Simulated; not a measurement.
# Mo2C3Er2, PBE: a self-consistent calculation at fixed positions

Program: an electronic-structure code (development build), plane waves with its own PAW datasets. The cell is strained, with displaced atoms. It was generated, and needn't be a real material.

## Input

Lengths are in Å, energies in eV and positions fractional. Keys for the starting density, mixing and convergence are left out.

```yaml
crystal:
  lattice:
    - [-0.033062, 3.2404, -0.026126]
    - [5.765721, -1.677949, -0.056667]
    - [2.098537, 0.021034, -5.196661]
  atoms:
    - { symbol: Mo, position: [0.155056, 0.306366, 0.668416] }
    - { symbol: Mo, position: [0.838545, 0.699596, 0.325365] }
    - { symbol: C, position: [0.006796, 0.002964, 0.000658] }
    - { symbol: Er, position: [0.380714, 0.781273, 0.827041] }
    - { symbol: Er, position: [0.60523, 0.221121, 0.174081] }
    - { symbol: C, position: [0.750395, 0.499599, 0.735548] }
    - { symbol: C, position: [0.245186, 0.496878, 0.260843] }
kpoints:
  mp_grid: { grid: [6, 4, 4], shift: [0.5, 0.0, 0.5] }
magnetization:
  spin_polarized: false
scf:
  occupations: { method: fermi_dirac }
  lower_state_search: "off"
hamiltonian:
  pseudopotentials: { kind: paw }
  xc: pbe
basis:
  ecutwfc: 420
```

## Result

- Free energy: -34838.3766 eV per cell, -4976.9109 eV per atom (its zero depends on the PAW datasets)
- Energy extrapolated to zero smearing: -34837.8742 eV per cell
- Valence electrons: 84
- k-points at the start of the run: 48
- Spin: not polarised

Electrons near each atom are the smooth valence density's integral over a sphere (radii in Å: Mo 1.40, C 1.06, Er 1.40). The spheres may overlap, only waves up to 11 Å⁻¹ are summed, and the values aren't ionic charges.

| Atom | Electrons |
|---|---|
| Mo 1 | 13.18 |
| Mo 2 | 13.16 |
| C 3 | 4.01 |
| Er 4 | 20.25 |
| Er 5 | 20.27 |
| C 6 | 3.98 |
| C 7 | 3.97 |

Long-wave Fourier components of the smooth valence density, as its integral over the cell times exp(-iG·r), in electrons:

| h k l | d, Å | Re | Im |
|---|---|---|---|
| 0 1 0 | 5.304 | -3.83 | -0.05 |
| 0 0 1 | 5.170 | 9.62 | -0.29 |
| 0 1 1 | 4.724 | -3.48 | 0.27 |
| 0 1 -1 | 3.145 | 20.8 | 0.27 |
| 1 -1 0 | 3.120 | -10.9 | -0.88 |
| 1 0 0 | 3.077 | -11.3 | -0.93 |
| 0 2 1 | 2.848 | -21.8 | 0.34 |
| 1 0 1 | 2.806 | 10.8 | 0.30 |
| 1 -1 -1 | 2.795 | 8.95 | 0.40 |
| 0 1 2 | 2.785 | -27.1 | 0.29 |
| 0 2 0 | 2.652 | -28.9 | 0.78 |
| 0 0 2 | 2.585 | -24.0 | -0.29 |
| 1 -1 1 | 2.563 | -30.4 | -1.89 |
| 1 0 -1 | 2.507 | -30.3 | -1.19 |

This state isn't known to be the ground state.
